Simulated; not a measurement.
# Pt4As4S4, r2SCAN: a self-consistent calculation at fixed positions

Program: an electronic-structure code (development build), plane waves with its own PAW datasets. The cell is a known structure type with other elements put in, at an estimated volume. It was generated, and needn't be a real material.

## Input

Lengths are in Å, energies in eV and positions fractional. Keys for the starting density, mixing and convergence are left out.

```yaml
crystal:
  lattice:
    - [5.950891, 0.0, 0.0]
    - [0.0, 5.950891, 0.0]
    - [0.0, 0.0, 5.950891]
  atoms:
    - { symbol: Pt, position: [0.9997, 0.9997, 0.9997] }
    - { symbol: Pt, position: [0.5003, 0.0003, 0.4997] }
    - { symbol: Pt, position: [0.4997, 0.5003, 0.0003] }
    - { symbol: Pt, position: [0.0003, 0.4997, 0.5003] }
    - { symbol: As, position: [0.6129, 0.6129, 0.6129] }
    - { symbol: As, position: [0.8871, 0.3871, 0.1129] }
    - { symbol: As, position: [0.1129, 0.8871, 0.3871] }
    - { symbol: As, position: [0.3871, 0.1129, 0.8871] }
    - { symbol: S, position: [0.3919, 0.3919, 0.3919] }
    - { symbol: S, position: [0.1081, 0.6081, 0.8919] }
    - { symbol: S, position: [0.8919, 0.1081, 0.6081] }
    - { symbol: S, position: [0.6081, 0.8919, 0.1081] }
kpoints:
  mp_grid: { grid: [3, 3, 3], shift: [0.5, 0.5, 0.5] }
magnetization:
  spin_polarized: false
scf:
  occupations: { method: fermi_dirac }
  lower_state_search: "off"
hamiltonian:
  pseudopotentials: { kind: paw }
  xc: r2scan
basis:
  ecutwfc: 500
```

## Result

- Free energy: -73234.1448 eV per cell, -6102.8454 eV per atom (its zero depends on the PAW datasets)
- Energy extrapolated to zero smearing: -73234.0182 eV per cell
- Valence electrons: 156
- k-points at the start of the run: 4
- Spin: not polarised

Electrons near each atom are the smooth valence density's integral over a sphere (radii in Å: Pt 1.40, As 1.40, S 1.32). The spheres may overlap, only waves up to 11 Å⁻¹ are summed, and the values aren't ionic charges.

| Atom | Electrons |
|---|---|
| Pt 1 | 17.17 |
| Pt 2 | 17.17 |
| Pt 3 | 17.17 |
| Pt 4 | 17.17 |
| As 5 | 14.28 |
| As 6 | 14.28 |
| As 7 | 14.28 |
| As 8 | 14.28 |
| S 9 | 5.46 |
| S 10 | 5.46 |
| S 11 | 5.46 |
| S 12 | 5.46 |

Long-wave Fourier components of the smooth valence density, as its integral over the cell times exp(-iG·r), in electrons:

| h k l | d, Å | Re | Im |
|---|---|---|---|
| 0 1 1 | 4.208 | 0.00 | -15.9 |
| 0 1 -1 | 4.208 | 0.00 | -15.9 |
| 1 0 1 | 4.208 | 0.00 | -15.9 |
| 1 0 -1 | 4.208 | 0.00 | 15.9 |
| 1 1 0 | 4.208 | 0.00 | -15.9 |
| 1 -1 0 | 4.208 | 0.00 | -15.9 |
| 1 1 1 | 3.436 | 23.8 | -8.88 |
| 1 1 -1 | 3.436 | 23.8 | 8.88 |
| 1 -1 1 | 3.436 | 23.8 | 8.88 |
| 1 -1 -1 | 3.436 | 23.8 | -8.88 |
| 0 0 2 | 2.975 | 51.3 | 0.00 |
| 0 2 0 | 2.975 | 51.3 | 0.00 |
| 2 0 0 | 2.975 | 51.3 | 0.00 |
| 0 1 2 | 2.661 | 0.00 | 21.3 |

This state isn't known to be the ground state.
